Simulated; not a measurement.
# Sn4Pd4Sm4, PBEsol: a self-consistent calculation at fixed positions

Program: an electronic-structure code (development build), plane waves with its own PAW datasets. The cell matches entry 1522796 of the Crystallography Open Database, at 1.031 times its volume per atom.

## Input

Lengths are in Å, energies in eV and positions fractional. Keys for the starting density, mixing and convergence are left out.

```yaml
crystal:
  lattice:
    - [7.40063, 0.0, 0.0]
    - [0.0, 4.683866, 0.0]
    - [0.0, 0.0, 8.027031]
  atoms:
    - { symbol: Sn, position: [0.301, 0.25, 0.41] }
    - { symbol: Sn, position: [0.199, 0.75, 0.91] }
    - { symbol: Sn, position: [0.801, 0.25, 0.09] }
    - { symbol: Sn, position: [0.699, 0.75, 0.59] }
    - { symbol: Pd, position: [0.199, 0.25, 0.09] }
    - { symbol: Pd, position: [0.301, 0.75, 0.59] }
    - { symbol: Pd, position: [0.699, 0.25, 0.41] }
    - { symbol: Pd, position: [0.801, 0.75, 0.91] }
    - { symbol: Sm, position: [0.0, 0.25, 0.7] }
    - { symbol: Sm, position: [0.5, 0.75, 0.2] }
    - { symbol: Sm, position: [0.5, 0.25, 0.8] }
    - { symbol: Sm, position: [0.0, 0.75, 0.3] }
kpoints:
  mp_grid: { grid: [3, 4, 3], shift: [0.0, 0.5, 0.5] }
magnetization:
  spin_polarized: false
scf:
  occupations: { method: fermi_dirac, width: 0.1232 }
  lower_state_search: "off"
hamiltonian:
  pseudopotentials: { kind: paw }
  xc: pbesol
basis:
  ecutwfc: 420
```

## Result

- Free energy: -83998.7684 eV per cell, -6999.8974 eV per atom (its zero depends on the PAW datasets)
- Energy extrapolated to zero smearing: -83996.6447 eV per cell
- Valence electrons: 192
- k-points at the start of the run: 8
- Spin: not polarised

Electrons near each atom are the smooth valence density's integral over a sphere (radii in Å: Sn 1.40, Pd 1.40, Sm 1.40). The spheres may overlap, only waves up to 11 Å⁻¹ are summed, and the values aren't ionic charges.

| Atom | Electrons |
|---|---|
| Sn 1 | 12.40 |
| Sn 2 | 12.40 |
| Sn 3 | 12.40 |
| Sn 4 | 12.40 |
| Pd 5 | 17.31 |
| Pd 6 | 17.31 |
| Pd 7 | 17.31 |
| Pd 8 | 17.31 |
| Sm 9 | 13.66 |
| Sm 10 | 13.66 |
| Sm 11 | 13.66 |
| Sm 12 | 13.66 |

Long-wave Fourier components of the smooth valence density, as its integral over the cell times exp(-iG·r), in electrons:

| h k l | d, Å | Re | Im |
|---|---|---|---|
| 1 0 1 | 5.441 | 13.2 | 0.00 |
| 1 0 -1 | 5.441 | 13.2 | 0.00 |
| 0 1 1 | 4.045 | -10.1 | 0.00 |
| 0 1 -1 | 4.045 | 10.1 | 0.00 |
| 0 0 2 | 4.013 | 5.62 | 0.00 |
| 2 0 0 | 3.700 | -32.5 | 0.00 |
| 1 1 1 | 3.550 | -12.2 | 0.00 |
| 1 1 -1 | 3.550 | -12.2 | 0.00 |
| 1 -1 1 | 3.550 | 12.2 | 0.00 |
| 1 -1 -1 | 3.550 | 12.2 | 0.00 |
| 1 0 2 | 3.528 | -13.0 | 0.00 |
| 1 0 -2 | 3.528 | 13.0 | 0.00 |
| 2 0 1 | 3.360 | -4.69 | 0.00 |
| 2 0 -1 | 3.360 | 4.69 | 0.00 |

This state isn't known to be the ground state.
